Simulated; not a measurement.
# C2Hf2, a composed functional +U: a self-consistent calculation at fixed positions

Program: an electronic-structure code (development build), plane waves with its own PAW datasets. The cell is strained, with displaced atoms. It was generated, and needn't be a real material.

## Input

Lengths are in Å, energies in eV and positions fractional. Keys for the starting density, mixing and convergence are left out.

```yaml
crystal:
  lattice:
    - [-2.266456, 4.546815, 2.237735]
    - [2.270908, -0.010662, 2.263512]
    - [2.257416, 2.267473, 0.00283]
  atoms:
    - { symbol: C, position: [0.019917, 0.002279, 0.044088] }
    - { symbol: C, position: [0.501213, 0.466213, 0.018755] }
    - { symbol: Hf, position: [0.271454, 0.751224, 0.530884] }
    - { symbol: Hf, position: [0.741744, 0.20048, 0.526256] }
kpoints:
  mp_grid: { grid: [4, 7, 7], shift: [0.0, 0.5, 0.5] }
magnetization:
  spin_polarized: false
scf:
  occupations: { method: fermi_dirac }
  lower_state_search: "off"
hamiltonian:
  pseudopotentials: { kind: paw }
  xc: { exchange: r2scan, correlation: pbe }
  hubbard:
    projectors: all-electron-ortho-atomic
    sites: [{ species: Hf, l: d, u_eff: 5.68 }]
basis:
  ecutwfc: 500
```

## Result

- Free energy: -31958.2680 eV per cell, -7989.5670 eV per atom (its zero depends on the PAW datasets)
- Energy extrapolated to zero smearing: -31958.2633 eV per cell
- Valence electrons: 60
- k-points at the start of the run: 99
- Spin: not polarised

Electrons near each atom are the smooth valence density's integral over a sphere (radii in Å: C 1.06, Hf 1.40). The spheres may overlap, only waves up to 11 Å⁻¹ are summed, and the values aren't ionic charges.

| Atom | Electrons |
|---|---|
| C 1 | 4.11 |
| C 2 | 4.32 |
| Hf 3 | 24.48 |
| Hf 4 | 24.35 |

Eigenvalues of the Hubbard occupation matrices (for one spin):

- Hf 3 5d: 0.19 0.19 0.20 0.35 0.38
- Hf 4 5d: 0.19 0.20 0.20 0.34 0.37

Long-wave Fourier components of the smooth valence density, as its integral over the cell times exp(-iG·r), in electrons:

| h k l | d, Å | Re | Im |
|---|---|---|---|
| 1 0 0 | 5.217 | -4.15 | -0.26 |
| 1 0 1 | 2.736 | 3.23 | -1.39 |
| 0 1 0 | 2.733 | 5.14 | 0.25 |
| 0 1 1 | 2.730 | -5.78 | -0.78 |
| 1 -1 0 | 2.628 | -26.7 | 5.34 |
| 1 1 1 | 2.612 | -26.1 | 1.41 |
| 2 0 0 | 2.608 | -26.5 | 1.99 |
| 0 0 1 | 2.608 | -26.7 | 4.76 |
| 2 0 1 | 2.273 | 29.7 | -8.21 |
| 1 -1 -1 | 2.263 | 31.1 | -0.26 |
| 1 1 0 | 2.256 | 30.1 | 3.06 |
| 2 -1 0 | 2.089 | 0.63 | -0.15 |
| 2 1 1 | 2.074 | 8.67 | -1.84 |
| 1 0 -1 | 2.067 | 1.91 | 0.34 |

This state isn't known to be the ground state.
